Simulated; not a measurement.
# F5TeKRb2Bi, a composed functional: a self-consistent calculation at fixed positions

Program: an electronic-structure code (development build), plane waves with its own PAW datasets. The cell is a crystal's, with a point defect. It was generated, and needn't be a real material.

## Input

Lengths are in Å, energies in eV and positions fractional. Keys for the starting density, mixing and convergence are left out.

```yaml
crystal:
  lattice:
    - [-0.072619, 4.676442, 4.941244]
    - [4.84, -0.089625, 4.95825]
    - [4.728329, 4.581777, 0.022047]
  atoms:
    - { symbol: F, position: [0.767046, 0.223161, 0.236495] }
    - { symbol: F, position: [0.225392, 0.771635, 0.243665] }
    - { symbol: Te, position: [0.248035, 0.759728, 0.77222] }
    - { symbol: F, position: [0.737584, 0.231969, 0.791781] }
    - { symbol: F, position: [0.237357, 0.235871, 0.773856] }
    - { symbol: F, position: [0.772663, 0.727709, 0.266595] }
    - { symbol: K, position: [0.518142, 0.498894, 0.489851] }
    - { symbol: Rb, position: [0.250151, 0.260077, 0.239831] }
    - { symbol: Rb, position: [0.771359, 0.74898, 0.737255] }
    - { symbol: Bi, position: [0.001248, 0.990476, 0.017766] }
kpoints:
  mp_grid: { grid: [3, 3, 4], shift: [0.5, 0.0, 0.5] }
magnetization:
  spin_polarized: false
scf:
  occupations: { method: fermi_dirac }
  lower_state_search: "off"
hamiltonian:
  pseudopotentials: { kind: paw }
  xc: { exchange: r2scan, correlation: pbesol }
basis:
  ecutwfc: 500
```

## Result

- Free energy: -31606.2505 eV per cell, -3160.6250 eV per atom (its zero depends on the PAW datasets)
- Energy extrapolated to zero smearing: -31606.1944 eV per cell
- Valence electrons: 93
- k-points at the start of the run: 18
- Spin: not polarised

Electrons near each atom are the smooth valence density's integral over a sphere (radii in Å: F 0.96, Te 1.40, K 1.40, Rb 1.40, Bi 1.40). The spheres may overlap, only waves up to 11 Å⁻¹ are summed, and the values aren't ionic charges.

| Atom | Electrons |
|---|---|
| F 1 | 6.72 |
| F 2 | 6.76 |
| Te 3 | 14.62 |
| F 4 | 6.72 |
| F 5 | 6.70 |
| F 6 | 6.71 |
| K 7 | 8.02 |
| Rb 8 | 7.47 |
| Rb 9 | 7.47 |
| Bi 10 | 12.95 |

Long-wave Fourier components of the smooth valence density, as its integral over the cell times exp(-iG·r), in electrons:

| h k l | d, Å | Re | Im |
|---|---|---|---|
| 0 1 0 | 5.637 | 7.32 | 7.60 |
| 1 0 0 | 5.612 | 8.36 | -6.27 |
| 1 1 1 | 5.493 | 9.34 | 6.36 |
| 0 0 1 | 5.460 | 9.04 | 4.78 |
| 1 1 0 | 4.939 | 24.7 | 1.15 |
| 0 1 1 | 4.818 | 12.3 | -1.41 |
| 1 0 1 | 4.671 | 24.3 | -5.54 |
| 1 2 1 | 3.462 | 8.39 | -0.89 |
| 1 0 -1 | 3.435 | 7.43 | -0.45 |
| 1 -1 0 | 3.421 | 7.86 | -4.11 |
| 2 1 1 | 3.396 | 16.7 | -4.30 |
| 0 1 -1 | 3.392 | 17.2 | -2.47 |
| 1 1 2 | 3.290 | 8.08 | 0.52 |
| 1 2 0 | 2.972 | 6.71 | 5.33 |

This state isn't known to be the ground state.
